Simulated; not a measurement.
# La3Br3GaBa4O12Pb4, r2SCAN: a self-consistent calculation at fixed positions

Program: an electronic-structure code (development build), plane waves with its own PAW datasets. The cell is a stack of two films. It was generated, and needn't be a real material.

## Input

Lengths are in Å, energies in eV and positions fractional. Keys for the starting density, mixing and convergence are left out.

```yaml
crystal:
  lattice:
    - [5.970847, 0.055229, 0.035465]
    - [-0.075788, -6.017447, -0.00666]
    - [0.089347, 0.016472, 15.594018]
  atoms:
    - { symbol: La, position: [0.766954, 0.015041, 0.095269] }
    - { symbol: La, position: [0.279701, 0.021064, 0.300366] }
    - { symbol: La, position: [0.262046, 0.533962, 0.094609] }
    - { symbol: Br, position: [0.766334, 0.54218, 0.09105] }
    - { symbol: Br, position: [0.790776, 0.027606, 0.298984] }
    - { symbol: Br, position: [0.308324, 0.534966, 0.303959] }
    - { symbol: Ga, position: [0.269303, 0.037633, 0.092338] }
    - { symbol: Ba, position: [0.612141, 0.260707, 0.616347] }
    - { symbol: Ba, position: [0.126051, 0.769936, 0.898259] }
    - { symbol: Ba, position: [0.099288, 0.769184, 0.624813] }
    - { symbol: Ba, position: [0.623421, 0.288292, 0.914962] }
    - { symbol: O, position: [0.860138, 0.494721, 0.495975] }
    - { symbol: O, position: [0.339298, 0.977623, 0.770685] }
    - { symbol: O, position: [0.133215, 0.311025, 0.628697] }
    - { symbol: O, position: [0.645151, 0.78618, 0.904538] }
    - { symbol: O, position: [0.416334, 0.063284, 0.486381] }
    - { symbol: O, position: [0.895358, 0.565413, 0.769536] }
    - { symbol: O, position: [0.577122, 0.734245, 0.627496] }
    - { symbol: O, position: [0.056566, 0.233788, 0.904651] }
    - { symbol: O, position: [0.359534, 0.54708, 0.478267] }
    - { symbol: O, position: [0.848439, 0.021803, 0.749427] }
    - { symbol: O, position: [0.883987, 0.978218, 0.504675] }
    - { symbol: O, position: [0.393324, 0.485064, 0.785771] }
    - { symbol: Pb, position: [0.12711, 0.252215, 0.478692] }
    - { symbol: Pb, position: [0.623755, 0.766924, 0.762544] }
    - { symbol: Pb, position: [0.645218, 0.765968, 0.490112] }
    - { symbol: Pb, position: [0.112108, 0.293302, 0.767668] }
kpoints:
  mp_grid: { grid: [3, 3, 2], shift: [0.5, 0.5, 0.5] }
magnetization:
  spin_polarized: false
scf:
  occupations: { method: fermi_dirac }
  lower_state_search: "off"
hamiltonian:
  pseudopotentials: { kind: paw }
  xc: r2scan
basis:
  ecutwfc: 500
```

## Result

- Free energy: -109338.4070 eV per cell, -4049.5706 eV per atom (its zero depends on the PAW datasets)
- Energy extrapolated to zero smearing: -109338.3482 eV per cell
- Valence electrons: 235
- k-points at the start of the run: 9
- Spin: not polarised

Electrons near each atom are the smooth valence density's integral over a sphere (radii in Å: La 1.40, Br 1.40, Ga 1.40, Ba 1.40, O 0.95, Pb 1.40). The spheres may overlap, only waves up to 11 Å⁻¹ are summed, and the values aren't ionic charges.

| Atom | Electrons |
|---|---|
| La 1 | 8.21 |
| La 2 | 8.10 |
| La 3 | 8.21 |
| Br 4 | 6.26 |
| Br 5 | 6.15 |
| Br 6 | 6.12 |
| Ga 7 | 12.13 |
| Ba 8 | 7.35 |
| Ba 9 | 7.37 |
| Ba 10 | 7.37 |
| Ba 11 | 7.36 |
| O 12 | 5.64 |
| O 13 | 5.63 |
| O 14 | 5.62 |
| O 15 | 5.56 |
| O 16 | 5.64 |
| O 17 | 5.74 |
| O 18 | 5.69 |
| O 19 | 5.57 |
| O 20 | 5.59 |
| O 21 | 5.69 |
| O 22 | 5.76 |
| O 23 | 5.71 |
| Pb 24 | 12.10 |
| Pb 25 | 12.36 |
| Pb 26 | 12.37 |
| Pb 27 | 12.19 |

Long-wave Fourier components of the smooth valence density, as its integral over the cell times exp(-iG·r), in electrons:

| h k l | d, Å | Re | Im |
|---|---|---|---|
| 0 0 1 | 15.593 | -15.7 | 40.5 |
| 0 0 2 | 7.797 | 8.63 | -5.72 |
| 0 1 0 | 6.016 | 12.4 | 1.34 |
| 1 0 0 | 5.969 | -0.57 | -10.5 |
| 0 1 -1 | 5.617 | 8.57 | 11.9 |
| 0 1 1 | 5.609 | -1.55 | -13.0 |
| 1 0 1 | 5.597 | -11.0 | 1.58 |
| 1 0 -1 | 5.553 | 13.5 | -7.48 |
| 0 0 3 | 5.198 | -35.7 | -30.4 |
| 0 1 -2 | 4.768 | -2.94 | -0.73 |
| 1 0 2 | 4.766 | -0.51 | 6.84 |
| 0 1 2 | 4.759 | -0.35 | -5.74 |
| 1 0 -2 | 4.713 | -0.40 | 5.49 |
| 1 -1 0 | 4.285 | 25.4 | 28.4 |

This state isn't known to be the ground state.
